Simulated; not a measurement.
# SnSrLi2Se4, r2SCAN: a self-consistent calculation at fixed positions

Program: an electronic-structure code (development build), plane waves with its own PAW datasets. The cell is a known structure type with other elements put in, at an estimated volume. It was generated, and needn't be a real material.

## Input

Lengths are in Å, energies in eV and positions fractional. Keys for the starting density, mixing and convergence are left out.

```yaml
crystal:
  lattice:
    - [-3.491388, 3.491388, 4.151495]
    - [3.491388, -3.491388, 4.151495]
    - [3.491388, 3.491388, -4.151495]
  atoms:
    - { symbol: Sn, position: [0.0, 0.0, 0.0] }
    - { symbol: Sr, position: [0.5, 0.5, 0.0] }
    - { symbol: Li, position: [0.25, 0.75, 0.5] }
    - { symbol: Li, position: [0.75, 0.25, 0.5] }
    - { symbol: Se, position: [0.03526, 0.03526, 0.4132] }
    - { symbol: Se, position: [0.96474, 0.37794, 0.0] }
    - { symbol: Se, position: [0.62206, 0.62206, 0.5868] }
    - { symbol: Se, position: [0.37794, 0.96474, 0.0] }
kpoints:
  mp_grid: { grid: [4, 4, 4], shift: [0.0, 0.0, 0.0] }
magnetization:
  spin_polarized: false
scf:
  occupations: { method: fermi_dirac }
  lower_state_search: "off"
hamiltonian:
  pseudopotentials: { kind: paw }
  xc: r2scan
basis:
  ecutwfc: 500
```

## Result

- Free energy: -31927.0967 eV per cell, -3990.8871 eV per atom (its zero depends on the PAW datasets)
- Energy extrapolated to zero smearing: -31927.0967 eV per cell
- Valence electrons: 94
- k-points at the start of the run: 13
- Spin: not polarised

Electrons near each atom are the smooth valence density's integral over a sphere (radii in Å: Sn 1.40, Sr 1.40, Li 1.40, Se 1.40). The spheres may overlap, only waves up to 11 Å⁻¹ are summed, and the values aren't ionic charges.

| Atom | Electrons |
|---|---|
| Sn 1 | 12.40 |
| Sr 2 | 7.95 |
| Li 3 | 2.72 |
| Li 4 | 2.72 |
| Se 5 | 15.14 |
| Se 6 | 15.14 |
| Se 7 | 15.14 |
| Se 8 | 15.14 |

Long-wave Fourier components of the smooth valence density, as its integral over the cell times exp(-iG·r), in electrons:

| h k l | d, Å | Re | Im |
|---|---|---|---|
| 0 1 0 | 5.344 | 11.2 | 0.00 |
| 0 1 -1 | 5.344 | 11.2 | 0.00 |
| 1 0 0 | 5.344 | 11.2 | 0.00 |
| 1 0 -1 | 5.344 | 11.2 | 0.00 |
| 0 0 1 | 4.938 | 17.3 | 0.00 |
| 1 -1 0 | 4.938 | 17.3 | 0.00 |
| 1 1 -1 | 4.152 | -16.6 | 0.00 |
| 1 -1 1 | 3.491 | -22.6 | 0.00 |
| 1 -1 -1 | 3.491 | -22.6 | 0.00 |
| 0 2 -1 | 3.178 | 15.4 | 35.2 |
| 1 1 0 | 3.178 | 15.4 | -35.2 |
| 1 1 -2 | 3.178 | 15.4 | -35.2 |
| 2 0 -1 | 3.178 | 15.4 | 35.2 |
| 0 1 1 | 2.923 | -1.25 | -19.0 |

This state isn't known to be the ground state.
